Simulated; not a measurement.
# Ba2YO6Re, PBE: a self-consistent calculation at fixed positions

Program: an electronic-structure code (development build), plane waves with its own PAW datasets. The cell is strained, with displaced atoms. It was generated, and needn't be a real material.

## Input

Lengths are in Å, energies in eV and positions fractional. Keys for the starting density, mixing and convergence are left out.

```yaml
crystal:
  lattice:
    - [-0.043682, 4.225743, 4.247658]
    - [4.285952, -0.074944, 4.27892]
    - [4.143849, 4.114902, 0.06716]
  atoms:
    - { symbol: Ba, position: [0.26929, 0.240303, 0.236667] }
    - { symbol: Ba, position: [0.746806, 0.735474, 0.76211] }
    - { symbol: "Y", position: [0.520036, 0.491865, 0.498597] }
    - { symbol: O, position: [0.788557, 0.235313, 0.234135] }
    - { symbol: O, position: [0.266056, 0.758643, 0.253228] }
    - { symbol: O, position: [0.246624, 0.780796, 0.742038] }
    - { symbol: O, position: [0.747262, 0.250491, 0.737739] }
    - { symbol: O, position: [0.231501, 0.253043, 0.764572] }
    - { symbol: O, position: [0.734351, 0.743911, 0.25631] }
    - { symbol: Re, position: [0.013406, 0.993785, 0.011824] }
kpoints:
  mp_grid: { grid: [4, 4, 4], shift: [0.0, 0.5, 0.0] }
magnetization:
  spin_polarized: false
scf:
  occupations: { method: fermi_dirac }
  lower_state_search: "off"
hamiltonian:
  pseudopotentials: { kind: paw }
  xc: pbe
basis:
  ecutwfc: 420
```

## Result

- Free energy: -30029.7609 eV per cell, -3002.9761 eV per atom (its zero depends on the PAW datasets)
- Energy extrapolated to zero smearing: -30029.6537 eV per cell
- Valence electrons: 82
- k-points at the start of the run: 32
- Spin: not polarised

Electrons near each atom are the smooth valence density's integral over a sphere (radii in Å: Ba 1.40, Y 1.40, O 0.95, Re 1.40). The spheres may overlap, only waves up to 11 Å⁻¹ are summed, and the values aren't ionic charges.

| Atom | Electrons |
|---|---|
| Ba 1 | 7.36 |
| Ba 2 | 7.36 |
| Y 3 | 9.73 |
| O 4 | 5.70 |
| O 5 | 5.67 |
| O 6 | 5.65 |
| O 7 | 5.69 |
| O 8 | 5.67 |
| O 9 | 5.69 |
| Re 10 | 13.65 |

Long-wave Fourier components of the smooth valence density, as its integral over the cell times exp(-iG·r), in electrons:

| h k l | d, Å | Re | Im |
|---|---|---|---|
| 0 1 0 | 4.973 | 4.86 | -0.05 |
| 1 0 0 | 4.925 | 3.50 | 0.00 |
| 1 1 1 | 4.857 | 1.90 | -0.75 |
| 0 0 1 | 4.755 | 4.41 | -0.89 |
| 0 1 1 | 4.233 | 17.6 | -1.68 |
| 1 1 0 | 4.229 | 17.2 | -5.00 |
| 1 0 1 | 4.205 | 17.1 | -1.79 |
| 1 -1 0 | 3.051 | 11.6 | -1.33 |
| 1 2 1 | 3.027 | 11.5 | 0.04 |
| 2 1 1 | 2.995 | 10.9 | -5.26 |
| 0 1 -1 | 2.968 | 10.7 | 0.33 |
| 1 0 -1 | 2.957 | 11.1 | -1.69 |
| 1 1 2 | 2.919 | 10.6 | -1.50 |
| 0 2 1 | 2.597 | -0.24 | -0.45 |

This state isn't known to be the ground state.
